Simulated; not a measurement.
# Tl4Cd2Sr2, PBE: a self-consistent calculation at fixed positions

Program: an electronic-structure code (development build), plane waves with its own PAW datasets. The cell is a known structure type with other elements put in, at an estimated volume. It was generated, and needn't be a real material.

## Input

Lengths are in Å, energies in eV and positions fractional. Keys for the starting density, mixing and convergence are left out.

```yaml
crystal:
  lattice:
    - [4.637903, 0.0, 0.0]
    - [2.318951, -5.677717, 0.0]
    - [0.0, 0.0, -8.405167]
  atoms:
    - { symbol: Tl, position: [0.14675, 0.7065, 0.44842] }
    - { symbol: Tl, position: [0.85325, 0.2935, 0.94842] }
    - { symbol: Tl, position: [0.85325, 0.2935, 0.55158] }
    - { symbol: Tl, position: [0.14675, 0.7065, 0.05158] }
    - { symbol: Cd, position: [0.28169, 0.43662, 0.75] }
    - { symbol: Cd, position: [0.71831, 0.56338, 0.25] }
    - { symbol: Sr, position: [0.43484, 0.13032, 0.25] }
    - { symbol: Sr, position: [0.56516, 0.86968, 0.75] }
kpoints:
  mp_grid: { grid: [4, 3, 2], shift: [0.5, 0.0, 0.0] }
magnetization:
  spin_polarized: false
scf:
  occupations: { method: fermi_dirac, width: 0.0125 }
  lower_state_search: "off"
hamiltonian:
  pseudopotentials: { kind: paw }
  xc: pbe
basis:
  ecutwfc: 420
```

## Result

- Free energy: -69375.4085 eV per cell, -8671.9261 eV per atom (its zero depends on the PAW datasets)
- Energy extrapolated to zero smearing: -69375.4067 eV per cell
- Valence electrons: 112
- k-points at the start of the run: 12
- Spin: not polarised

Electrons near each atom are the smooth valence density's integral over a sphere (radii in Å: Tl 1.40, Cd 1.40, Sr 1.40). The spheres may overlap, only waves up to 11 Å⁻¹ are summed, and the values aren't ionic charges.

| Atom | Electrons |
|---|---|
| Tl 1 | 11.35 |
| Tl 2 | 11.35 |
| Tl 3 | 11.35 |
| Tl 4 | 11.35 |
| Cd 5 | 18.87 |
| Cd 6 | 18.87 |
| Sr 7 | 8.02 |
| Sr 8 | 8.02 |

Long-wave Fourier components of the smooth valence density, as its integral over the cell times exp(-iG·r), in electrons:

| h k l | d, Å | Re | Im |
|---|---|---|---|
| 0 1 0 | 5.678 | -33.7 | 0.00 |
| 0 1 1 | 4.705 | 15.1 | 0.00 |
| 0 1 -1 | 4.705 | -15.1 | 0.00 |
| 1 0 0 | 4.294 | 4.39 | 0.00 |
| 1 1 0 | 4.294 | 4.38 | 0.00 |
| 0 0 2 | 4.203 | -15.4 | 0.00 |
| 1 0 1 | 3.824 | 16.9 | 0.00 |
| 1 0 -1 | 3.824 | -16.9 | 0.00 |
| 1 1 1 | 3.824 | -16.9 | 0.00 |
| 1 1 -1 | 3.824 | 16.9 | 0.00 |
| 0 1 2 | 3.378 | 12.9 | 0.00 |
| 0 1 -2 | 3.378 | 12.9 | 0.00 |
| 1 0 2 | 3.003 | 27.1 | 0.00 |
| 1 0 -2 | 3.003 | 27.1 | 0.00 |

This state isn't known to be the ground state.
